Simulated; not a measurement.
# Sb4Pb2Te4S4, r2SCAN: a self-consistent calculation at fixed positions

Program: an electronic-structure code (development build), plane waves with its own PAW datasets. The cell is a known structure type with other elements put in, at an estimated volume. It was generated, and needn't be a real material.

## Input

Lengths are in Å, energies in eV and positions fractional. Keys for the starting density, mixing and convergence are left out.

```yaml
crystal:
  lattice:
    - [4.173041, 0.0, 0.0]
    - [-2.08652, 3.613965, 0.0]
    - [-2.08652, 1.204655, 26.285438]
  atoms:
    - { symbol: Sb, position: [0.93615, 0.06385, 0.80845] }
    - { symbol: Sb, position: [0.06385, 0.93615, 0.19155] }
    - { symbol: Sb, position: [0.14517, 0.85483, 0.43551] }
    - { symbol: Sb, position: [0.85483, 0.14517, 0.56449] }
    - { symbol: Pb, position: [0.64551, 0.35449, 0.93653] }
    - { symbol: Pb, position: [0.35449, 0.64551, 0.06347] }
    - { symbol: Te, position: [0.58074, 0.41926, 0.74222] }
    - { symbol: Te, position: [0.41926, 0.58074, 0.25778] }
    - { symbol: Te, position: [0.78975, 0.21025, 0.36925] }
    - { symbol: Te, position: [0.21025, 0.78975, 0.63075] }
    - { symbol: S, position: [0.2912, 0.7088, 0.8736] }
    - { symbol: S, position: [0.7088, 0.2912, 0.1264] }
    - { symbol: S, position: [0.0, 0.0, 0.0] }
    - { symbol: S, position: [0.5, 0.5, 0.5] }
kpoints:
  mp_grid: { grid: [5, 5, 1], shift: [0.5, 0.5, 0.0] }
magnetization:
  spin_polarized: false
scf:
  occupations: { method: fermi_dirac }
  lower_state_search: "off"
hamiltonian:
  pseudopotentials: { kind: paw }
  xc: r2scan
basis:
  ecutwfc: 500
```

## Result

- Free energy: -81445.0325 eV per cell, -5817.5023 eV per atom (its zero depends on the PAW datasets)
- Energy extrapolated to zero smearing: -81445.0310 eV per cell
- Valence electrons: 176
- k-points at the start of the run: 9
- Spin: not polarised

Electrons near each atom are the smooth valence density's integral over a sphere (radii in Å: Sb 1.40, Pb 1.40, Te 1.40, S 1.32). The spheres may overlap, only waves up to 11 Å⁻¹ are summed, and the values aren't ionic charges.

| Atom | Electrons |
|---|---|
| Sb 1 | 12.87 |
| Sb 2 | 12.87 |
| Sb 3 | 12.87 |
| Sb 4 | 12.87 |
| Pb 5 | 11.87 |
| Pb 6 | 11.87 |
| Te 7 | 14.06 |
| Te 8 | 14.06 |
| Te 9 | 14.06 |
| Te 10 | 14.06 |
| S 11 | 5.26 |
| S 12 | 5.26 |
| S 13 | 5.30 |
| S 14 | 5.22 |

Long-wave Fourier components of the smooth valence density, as its integral over the cell times exp(-iG·r), in electrons:

| h k l | d, Å | Re | Im |
|---|---|---|---|
| 0 0 1 | 26.285 | -5.95 | 0.00 |
| 0 0 2 | 13.143 | -4.49 | 0.00 |
| 0 0 3 | 8.762 | -5.41 | 0.00 |
| 0 0 4 | 6.571 | 0.52 | 0.00 |
| 0 0 5 | 5.257 | 27.4 | 0.00 |
| 0 0 6 | 4.381 | -27.7 | 0.00 |
| 0 0 7 | 3.755 | -14.7 | 0.00 |
| 1 0 0 | 3.610 | 4.86 | 0.00 |
| 0 1 0 | 3.610 | 4.86 | 0.00 |
| 1 -1 -1 | 3.610 | 4.86 | 0.00 |
| 1 0 -1 | 3.599 | -2.20 | 0.00 |
| 1 -1 0 | 3.599 | -2.20 | 0.00 |
| 0 1 1 | 3.599 | -2.20 | 0.00 |
| 0 1 -1 | 3.555 | -20.9 | 0.00 |

This state isn't known to be the ground state.
